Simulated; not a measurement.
# AgMgAs, PBE: a self-consistent calculation at fixed positions

Program: an electronic-structure code (development build), plane waves with its own PAW datasets. The cell matches entry 1509198 of the Crystallography Open Database, at 0.994 times its volume per atom.

## Input

Lengths are in Å, energies in eV and positions fractional. Keys for the starting density, mixing and convergence are left out.

```yaml
crystal:
  lattice:
    - [0.0, 3.113647, 3.113647]
    - [3.113647, 0.0, 3.113647]
    - [3.113647, 3.113647, 0.0]
  atoms:
    - { symbol: Ag, position: [0.25, 0.25, 0.25] }
    - { symbol: Mg, position: [0.0, 0.0, 0.0] }
    - { symbol: As, position: [0.5, 0.5, 0.5] }
kpoints:
  mp_grid: { grid: [5, 5, 5], shift: [0.0, 0.0, 0.0] }
magnetization:
  spin_polarized: false
scf:
  occupations: { method: fermi_dirac }
  lower_state_search: "off"
hamiltonian:
  pseudopotentials: { kind: paw }
  xc: pbe
basis:
  ecutwfc: 420
```

## Result

- Free energy: -14371.0942 eV per cell, -4790.3647 eV per atom (its zero depends on the PAW datasets)
- Energy extrapolated to zero smearing: -14371.0849 eV per cell
- Valence electrons: 44
- k-points at the start of the run: 10
- Spin: not polarised

Electrons near each atom are the smooth valence density's integral over a sphere (radii in Å: Ag 1.40, Mg 1.40, As 1.40). The spheres may overlap, only waves up to 11 Å⁻¹ are summed, and the values aren't ionic charges.

| Atom | Electrons |
|---|---|
| Ag 1 | 18.24 |
| Mg 2 | 8.93 |
| As 3 | 14.06 |

Long-wave Fourier components of the smooth valence density, as its integral over the cell times exp(-iG·r), in electrons:

| h k l | d, Å | Re | Im |
|---|---|---|---|
| 0 0 1 | 3.595 | -3.62 | -14.1 |
| 0 1 0 | 3.595 | -3.62 | -14.1 |
| 1 0 0 | 3.595 | -3.62 | -14.1 |
| 1 1 1 | 3.595 | -3.62 | 14.1 |
| 0 1 1 | 3.114 | 4.52 | 0.00 |
| 1 0 1 | 3.114 | 4.52 | 0.00 |
| 1 1 0 | 3.114 | 4.52 | 0.00 |
| 0 1 -1 | 2.202 | 23.3 | 0.00 |
| 1 0 -1 | 2.202 | 23.3 | 0.00 |
| 1 1 2 | 2.202 | 23.3 | 0.00 |
| 1 -1 0 | 2.202 | 23.3 | 0.00 |
| 1 2 1 | 2.202 | 23.3 | 0.00 |
| 2 1 1 | 2.202 | 23.3 | 0.00 |
| 0 1 2 | 1.878 | -1.13 | 7.54 |

This state isn't known to be the ground state.
